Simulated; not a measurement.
# Pd3Sc, r2SCAN: a self-consistent calculation at fixed positions

Program: an electronic-structure code (development build), plane waves with its own PAW datasets. The cell is disordered. It was generated, and needn't be a real material.

## Input

Lengths are in Å, energies in eV and positions fractional. Keys for the starting density, mixing and convergence are left out.

```yaml
crystal:
  lattice:
    - [4.326484, -0.533329, 0.24683]
    - [0.408748, 3.583214, -0.326035]
    - [0.353072, 0.378456, 4.469175]
  atoms:
    - { symbol: Pd, position: [0.741289, 0.075009, 0.655947] }
    - { symbol: Pd, position: [0.251185, 0.431955, 0.611058] }
    - { symbol: Pd, position: [0.634432, 0.511736, 0.121457] }
    - { symbol: Sc, position: [0.122891, 0.987525, 0.13376] }
kpoints:
  mp_grid: { grid: [4, 5, 4], shift: [0.5, 0.5, 0.5] }
magnetization:
  spin_polarized: false
scf:
  occupations: { method: fermi_dirac }
  lower_state_search: "off"
hamiltonian:
  pseudopotentials: { kind: paw }
  xc: r2scan
basis:
  ecutwfc: 500
```

## Result

- Free energy: -23099.9452 eV per cell, -5774.9863 eV per atom (its zero depends on the PAW datasets)
- Energy extrapolated to zero smearing: -23099.9161 eV per cell
- Valence electrons: 65
- k-points at the start of the run: 40
- Spin: not polarised

Electrons near each atom are the smooth valence density's integral over a sphere (radii in Å: Pd 1.40, Sc 1.40). The spheres may overlap, only waves up to 11 Å⁻¹ are summed, and the values aren't ionic charges.

| Atom | Electrons |
|---|---|
| Pd 1 | 17.36 |
| Pd 2 | 17.39 |
| Pd 3 | 17.35 |
| Sc 4 | 9.48 |

Long-wave Fourier components of the smooth valence density, as its integral over the cell times exp(-iG·r), in electrons:

| h k l | d, Å | Re | Im |
|---|---|---|---|
| 0 0 1 | 4.465 | -3.40 | 5.40 |
| 1 0 0 | 4.332 | -4.74 | 5.24 |
| 0 1 0 | 3.621 | -6.29 | -9.99 |
| 1 0 1 | 3.321 | -1.72 | 7.86 |
| 1 0 -1 | 2.933 | -2.81 | 4.32 |
| 0 1 1 | 2.818 | 6.19 | 12.2 |
| 0 1 -1 | 2.806 | -9.83 | 2.25 |
| 1 -1 0 | 2.798 | 10.9 | 7.44 |
| 1 1 0 | 2.759 | 11.0 | 7.49 |
| 1 -1 1 | 2.457 | -13.2 | -27.5 |
| 1 1 1 | 2.438 | -12.9 | -25.5 |
| 1 -1 -1 | 2.293 | 24.9 | -9.29 |
| 1 1 -1 | 2.265 | 25.9 | -11.9 |
| 0 0 2 | 2.232 | -1.88 | -29.7 |

This state isn't known to be the ground state.
